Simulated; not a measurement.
# NaNbN3, PBEsol with spin-orbit coupling: a self-consistent calculation at fixed positions

Program: an electronic-structure code (development build), plane waves with its own PAW datasets. The cell is a known structure type with other elements put in, at an estimated volume. It was generated, and needn't be a real material.

## Input

Lengths are in Å, energies in eV and positions fractional. Keys for the starting density, mixing and convergence are left out.

```yaml
crystal:
  lattice:
    - [3.922722, 0.0, 0.0]
    - [0.0, 3.922722, 0.0]
    - [0.0, 0.0, 3.922722]
  atoms:
    - { symbol: Na, position: [0.0, 0.0, 0.0] }
    - { symbol: Nb, position: [0.5, 0.5, 0.5], spin: 1, spin_axis: [0.88132, -0.35157, -0.31573] }
    - { symbol: "N", position: [0.5, 0.5, 0.0] }
    - { symbol: "N", position: [0.0, 0.5, 0.5] }
    - { symbol: "N", position: [0.5, 0.0, 0.5] }
kpoints:
  mp_grid: { grid: [5, 5, 5], shift: [0.0, 0.0, 0.0] }
magnetization:
  noncollinear: true
  spin_orbit: true
scf:
  occupations: { method: fermi_dirac }
hamiltonian:
  pseudopotentials: { kind: paw_fr }
  xc: pbesol
basis:
  ecutwfc: 420
```

## Result

- Free energy: -7106.3776 eV per cell, -1421.2755 eV per atom (its zero depends on the PAW datasets)
- Energy extrapolated to zero smearing: -7106.3376 eV per cell
- Valence electrons: 37
- k-points at the start of the run: 63
- Spin: spinor wavefunctions
- Total spin moment of the cell: about (1.6, -0.6, -0.6) μB

Electrons near each atom are the smooth valence density's integral over a sphere (radii in Å: Na 1.40, Nb 1.40, N 1.02). The spheres may overlap, only waves up to 11 Å⁻¹ are summed, and the values aren't ionic charges. The spin moments are the program's own, under a smooth weight round each atom that overlaps its neighbours', so an atom can show some of a neighbour's spin and they needn't add up to the total.

| Atom | Electrons | Spin moment (x, y, z), μB |
|---|---|---|
| Na 1 | 8.30 | 0.01, -0.01, -0.01 |
| Nb 2 | 12.65 | 0.09, -0.04, -0.03 |
| N 3 | 4.81 | 0.47, -0.19, -0.17 |
| N 4 | 4.81 | 0.47, -0.19, -0.17 |
| N 5 | 4.81 | 0.47, -0.19, -0.17 |

Long-wave Fourier components of the smooth valence density, as its integral over the cell times exp(-iG·r), in electrons:

| h k l | d, Å | Re | Im |
|---|---|---|---|
| 0 0 1 | 3.923 | -5.24 | 0.00 |
| 0 1 0 | 3.923 | -5.24 | 0.00 |
| 1 0 0 | 3.923 | -5.24 | 0.00 |
| 0 1 1 | 2.774 | 9.44 | 0.00 |
| 0 1 -1 | 2.774 | 9.44 | 0.00 |
| 1 0 1 | 2.774 | 9.44 | 0.00 |
| 1 0 -1 | 2.774 | 9.44 | 0.00 |
| 1 1 0 | 2.774 | 9.44 | 0.00 |
| 1 -1 0 | 2.774 | 9.44 | 0.00 |
| 1 1 1 | 2.265 | 8.55 | 0.00 |
| 1 1 -1 | 2.265 | 8.55 | 0.00 |
| 1 -1 1 | 2.265 | 8.55 | 0.00 |
| 1 -1 -1 | 2.265 | 8.55 | 0.00 |
| 0 0 2 | 1.961 | 14.8 | 0.00 |

This state isn't known to be the ground state.
